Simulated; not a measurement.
# EuF2, PBE: a self-consistent calculation at fixed positions

Program: an electronic-structure code (development build), plane waves with its own PAW datasets. The cell is a known structure type with other elements put in, then strained and with its atoms displaced. It was generated, and needn't be a real material.

## Input

Lengths are in Å, energies in eV and positions fractional. Keys for the starting density, mixing and convergence are left out.

```yaml
crystal:
  lattice:
    - [-0.004998, 2.865369, 2.873898]
    - [2.865916, -0.002753, 2.871653]
    - [2.860061, 2.857269, 0.003102]
  atoms:
    - { symbol: Eu, position: [0.017664, 0.919022, 0.997613] }
    - { symbol: F, position: [0.273702, 0.262598, 0.222505] }
    - { symbol: F, position: [0.7732, 0.746784, 0.722323] }
kpoints:
  mp_grid: { grid: [5, 5, 5], shift: [0.0, 0.0, 0.0] }
magnetization:
  spin_polarized: false
scf:
  occupations: { method: fermi_dirac }
  lower_state_search: "off"
hamiltonian:
  pseudopotentials: { kind: paw }
  xc: pbe
basis:
  ecutwfc: 420
```

## Result

- Free energy: -10381.6527 eV per cell, -3460.5509 eV per atom (its zero depends on the PAW datasets)
- Energy extrapolated to zero smearing: -10381.2486 eV per cell
- Valence electrons: 31
- k-points at the start of the run: 63
- Spin: not polarised

Electrons near each atom are the smooth valence density's integral over a sphere (radii in Å: Eu 1.40, F 0.96). The spheres may overlap, only waves up to 11 Å⁻¹ are summed, and the values aren't ionic charges.

| Atom | Electrons |
|---|---|
| Eu 1 | 14.89 |
| F 2 | 6.74 |
| F 3 | 6.73 |

Long-wave Fourier components of the smooth valence density, as its integral over the cell times exp(-iG·r), in electrons:

| h k l | d, Å | Re | Im |
|---|---|---|---|
| 1 0 0 | 3.316 | 10.5 | -1.17 |
| 0 1 0 | 3.312 | 8.67 | 5.18 |
| 1 1 1 | 3.308 | 10.3 | 4.24 |
| 0 0 1 | 3.303 | 10.6 | 0.16 |
| 1 1 0 | 2.871 | -1.89 | 5.52 |
| 0 1 1 | 2.865 | -2.49 | 3.15 |
| 1 0 1 | 2.863 | -1.41 | -1.17 |
| 2 1 1 | 2.029 | 13.9 | 0.60 |
| 1 -1 0 | 2.029 | 13.1 | -4.52 |
| 1 2 1 | 2.029 | 11.8 | 4.61 |
| 1 0 -1 | 2.028 | 13.8 | -3.34 |
| 0 1 -1 | 2.025 | 13.4 | 1.25 |
| 1 1 2 | 2.021 | 13.5 | 3.90 |
| 2 1 0 | 1.732 | 4.76 | 1.16 |

This state isn't known to be the ground state.
